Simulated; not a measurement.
# Zn4Pd3, a composed functional: a self-consistent calculation at fixed positions

Program: an electronic-structure code (development build), plane waves with its own PAW datasets. The cell is a crystal's, with a point defect. It was generated, and needn't be a real material.

## Input

Lengths are in Å, energies in eV and positions fractional. Keys for the starting density, mixing and convergence are left out.

```yaml
crystal:
  lattice:
    - [4.111793, 0.008362, 0.012962]
    - [0.008362, 4.11758, -0.007178]
    - [0.021157, -0.011716, 6.698426]
  atoms:
    - { symbol: Zn, position: [0.985467, 0.500199, 0.25158] }
    - { symbol: Zn, position: [0.018293, 0.488721, 0.74768] }
    - { symbol: Zn, position: [0.513417, 0.997729, 0.2432] }
    - { symbol: Zn, position: [0.512052, 0.989799, 0.745035] }
    - { symbol: Pd, position: [0.007112, 0.988798, 0.497367] }
    - { symbol: Pd, position: [0.495133, 0.490987, 0.992969] }
    - { symbol: Pd, position: [0.519819, 0.490282, 0.502245] }
kpoints:
  mp_grid: { grid: [5, 5, 3], shift: [0.5, 0.5, 0.0] }
magnetization:
  spin_polarized: false
scf:
  occupations: { method: cold, width: 0.0892 }
  lower_state_search: "off"
hamiltonian:
  pseudopotentials: { kind: paw }
  xc:
    exchange: { pbe: { weight: 1.0, kappa: 0.653, mu: 0.1144 } }
    correlation: lyp
basis:
  ecutwfc: 420
```

## Result

- Free energy: -33744.5071 eV per cell, -4820.6439 eV per atom (its zero depends on the PAW datasets)
- Energy extrapolated to zero smearing: -33744.5044 eV per cell
- Valence electrons: 102
- k-points at the start of the run: 38
- Spin: not polarised

Electrons near each atom are the smooth valence density's integral over a sphere (radii in Å: Zn 1.40, Pd 1.40). The spheres may overlap, only waves up to 11 Å⁻¹ are summed, and the values aren't ionic charges.

| Atom | Electrons |
|---|---|
| Zn 1 | 11.32 |
| Zn 2 | 11.33 |
| Zn 3 | 11.29 |
| Zn 4 | 11.34 |
| Pd 5 | 17.48 |
| Pd 6 | 17.36 |
| Pd 7 | 17.44 |

Long-wave Fourier components of the smooth valence density, as its integral over the cell times exp(-iG·r), in electrons:

| h k l | d, Å | Re | Im |
|---|---|---|---|
| 0 0 1 | 6.698 | -16.5 | 0.69 |
| 0 1 0 | 4.117 | -14.1 | -0.58 |
| 1 0 0 | 4.112 | -14.0 | 2.02 |
| 1 0 1 | 3.514 | -11.4 | -2.44 |
| 0 1 -1 | 3.513 | -12.9 | 0.10 |
| 0 1 1 | 3.502 | -12.3 | -1.82 |
| 1 0 -1 | 3.494 | -15.3 | -0.42 |
| 0 0 2 | 3.349 | 2.26 | -0.22 |
| 1 1 0 | 2.915 | 0.96 | 0.86 |
| 1 -1 0 | 2.904 | 0.95 | -0.97 |
| 1 1 1 | 2.675 | -11.0 | 1.72 |
| 1 1 -1 | 2.671 | -9.76 | 0.94 |
| 1 -1 1 | 2.671 | -12.6 | 3.43 |
| 1 -1 -1 | 2.657 | -7.59 | 2.27 |

This state isn't known to be the ground state.
